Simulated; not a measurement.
# N2O6Ga2, PBE: a self-consistent calculation at fixed positions

Program: an electronic-structure code (development build), plane waves with its own PAW datasets. The cell is a known structure type with other elements put in, at an estimated volume. It was generated, and needn't be a real material.

## Input

Lengths are in Å, energies in eV and positions fractional. Keys for the starting density, mixing and convergence are left out.

```yaml
crystal:
  lattice:
    - [2.448766, 4.241382, 0.0]
    - [-2.448766, 4.241382, 0.0]
    - [0.0, -2.827588, 5.079949]
  atoms:
    - { symbol: "N", position: [0.0, 0.0, 0.0] }
    - { symbol: "N", position: [0.5, 0.5, 0.5] }
    - { symbol: O, position: [0.95, 0.25, 0.75] }
    - { symbol: O, position: [0.55, 0.95, 0.75] }
    - { symbol: O, position: [0.25, 0.55, 0.75] }
    - { symbol: O, position: [0.05, 0.75, 0.25] }
    - { symbol: O, position: [0.45, 0.05, 0.25] }
    - { symbol: O, position: [0.75, 0.45, 0.25] }
    - { symbol: Ga, position: [0.25, 0.25, 0.75] }
    - { symbol: Ga, position: [0.75, 0.75, 0.25] }
kpoints:
  mp_grid: { grid: [5, 5, 4], shift: [0.0, 0.0, 0.5] }
magnetization:
  spin_polarized: false
scf:
  occupations: { method: methfessel_paxton, width: 0.0402 }
  lower_state_search: "off"
hamiltonian:
  pseudopotentials: { kind: paw }
  xc: pbe
basis:
  ecutwfc: 420
```

## Result

- Free energy: -11703.0424 eV per cell, -1170.3042 eV per atom (its zero depends on the PAW datasets)
- Energy extrapolated to zero smearing: -11703.0424 eV per cell
- Valence electrons: 72
- k-points at the start of the run: 30
- Spin: not polarised

Electrons near each atom are the smooth valence density's integral over a sphere (radii in Å: N 1.02, O 0.95, Ga 1.40). The spheres may overlap, only waves up to 11 Å⁻¹ are summed, and the values aren't ionic charges.

| Atom | Electrons |
|---|---|
| N 1 | 3.95 |
| N 2 | 3.95 |
| O 3 | 5.81 |
| O 4 | 5.81 |
| O 5 | 5.81 |
| O 6 | 5.81 |
| O 7 | 5.81 |
| O 8 | 5.81 |
| Ga 9 | 17.27 |
| Ga 10 | 17.27 |

Long-wave Fourier components of the smooth valence density, as its integral over the cell times exp(-iG·r), in electrons:

| h k l | d, Å | Re | Im |
|---|---|---|---|
| 0 1 -1 | 3.706 | -16.4 | 0.00 |
| 1 0 -1 | 3.706 | -16.4 | 0.00 |
| 1 1 0 | 3.706 | -16.4 | 0.00 |
| 0 1 1 | 2.834 | 26.3 | 0.00 |
| 1 0 1 | 2.834 | 26.3 | 0.00 |
| 1 1 -2 | 2.834 | 26.3 | 0.00 |
| 0 0 2 | 2.540 | -34.8 | 0.00 |
| 1 -1 0 | 2.449 | 9.96 | 0.00 |
| 1 2 -1 | 2.449 | 9.96 | 0.00 |
| 2 1 -1 | 2.449 | 9.96 | 0.00 |
| 1 -1 1 | 2.206 | -16.9 | 0.00 |
| 1 -1 -1 | 2.206 | 16.9 | 0.00 |
| 1 2 0 | 2.206 | -16.9 | 0.00 |
| 1 2 -2 | 2.206 | 16.9 | 0.00 |

This state isn't known to be the ground state.
